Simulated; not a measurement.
# Si8S15, r2SCAN: a self-consistent calculation at fixed positions

Program: an electronic-structure code (development build), plane waves with its own PAW datasets. The cell is a crystal's, with a point defect. It was generated, and needn't be a real material.

## Input

Lengths are in Å, energies in eV and positions fractional. Keys for the starting density, mixing and convergence are left out.

```yaml
crystal:
  lattice:
    - [4.747577, 2.714447, 8.323609]
    - [4.90595, -8.433632, -2.767045]
    - [4.853879, 2.815493, -2.870097]
  atoms:
    - { symbol: Si, position: [0.116433, 0.99773, 0.876748] }
    - { symbol: Si, position: [0.623655, 0.497432, 0.870357] }
    - { symbol: Si, position: [0.630278, 0.004991, 0.364814] }
    - { symbol: Si, position: [0.123922, 0.4985, 0.380486] }
    - { symbol: Si, position: [0.373716, 0.989886, 0.638124] }
    - { symbol: Si, position: [0.873722, 0.491982, 0.620401] }
    - { symbol: Si, position: [0.873631, 0.00094, 0.128092] }
    - { symbol: Si, position: [0.372912, 0.49917, 0.11471] }
    - { symbol: S, position: [0.567116, 0.449699, 0.219818] }
    - { symbol: S, position: [0.059353, 0.953588, 0.234075] }
    - { symbol: S, position: [0.053726, 0.446655, 0.727378] }
    - { symbol: S, position: [0.546999, 0.944354, 0.721028] }
    - { symbol: S, position: [0.441986, 0.049053, 0.285371] }
    - { symbol: S, position: [0.946234, 0.550617, 0.268288] }
    - { symbol: S, position: [0.935568, 0.058523, 0.792675] }
    - { symbol: S, position: [0.451871, 0.563593, 0.776343] }
    - { symbol: S, position: [0.307946, 0.167488, 0.757601] }
    - { symbol: S, position: [0.794106, 0.665547, 0.763515] }
    - { symbol: S, position: [0.295738, 0.662436, 0.244352] }
    - { symbol: S, position: [0.701446, 0.333827, 0.741996] }
    - { symbol: S, position: [0.198789, 0.826509, 0.724839] }
    - { symbol: S, position: [0.193037, 0.33901, 0.234554] }
    - { symbol: S, position: [0.689602, 0.82933, 0.238415] }
kpoints:
  mp_grid: { grid: [2, 2, 3], shift: [0.0, 0.0, 0.0] }
magnetization:
  spin_polarized: false
scf:
  occupations: { method: fermi_dirac }
  lower_state_search: "off"
hamiltonian:
  pseudopotentials: { kind: paw }
  xc: r2scan
total_charge: -1
basis:
  ecutwfc: 500
```

## Result

- Free energy: -18708.7698 eV per cell, -813.4248 eV per atom (its zero depends on the PAW datasets)
- Energy extrapolated to zero smearing: -18708.6889 eV per cell
- Valence electrons: 123
- k-points at the start of the run: 8
- Spin: not polarised

Electrons near each atom are the smooth valence density's integral over a sphere (radii in Å: Si 1.40, S 1.32). The spheres may overlap, only waves up to 11 Å⁻¹ are summed, and the values aren't ionic charges.

| Atom | Electrons |
|---|---|
| Si 1 | 3.69 |
| Si 2 | 4.12 |
| Si 3 | 3.61 |
| Si 4 | 4.08 |
| Si 5 | 4.20 |
| Si 6 | 3.97 |
| Si 7 | 3.76 |
| Si 8 | 3.91 |
| S 9 | 5.41 |
| S 10 | 5.42 |
| S 11 | 5.50 |
| S 12 | 5.58 |
| S 13 | 5.49 |
| S 14 | 5.46 |
| S 15 | 5.53 |
| S 16 | 5.53 |
| S 17 | 5.38 |
| S 18 | 5.43 |
| S 19 | 5.49 |
| S 20 | 5.52 |
| S 21 | 5.44 |
| S 22 | 5.50 |
| S 23 | 5.44 |

Long-wave Fourier components of the smooth valence density, as its integral over the cell times exp(-iG·r), in electrons:

| h k l | d, Å | Re | Im |
|---|---|---|---|
| 0 1 0 | 9.765 | -3.09 | 5.05 |
| 1 0 0 | 9.609 | -2.04 | -4.45 |
| 1 -1 0 | 7.861 | 1.85 | -2.78 |
| 0 0 1 | 6.191 | 1.16 | 4.64 |
| 1 1 0 | 6.149 | -4.63 | -2.74 |
| 0 1 1 | 5.637 | 2.93 | 1.59 |
| 1 0 1 | 5.574 | -4.06 | 1.18 |
| 1 0 -1 | 4.899 | 4.36 | 0.47 |
| 0 1 -1 | 4.898 | -4.21 | -2.22 |
| 1 -1 -1 | 4.885 | 5.01 | 4.49 |
| 0 2 0 | 4.883 | 30.5 | 3.26 |
| 1 -2 0 | 4.850 | 4.41 | 0.84 |
| 1 -1 1 | 4.843 | 25.4 | -1.56 |
| 1 1 1 | 4.840 | 27.9 | 4.72 |

This state isn't known to be the ground state.
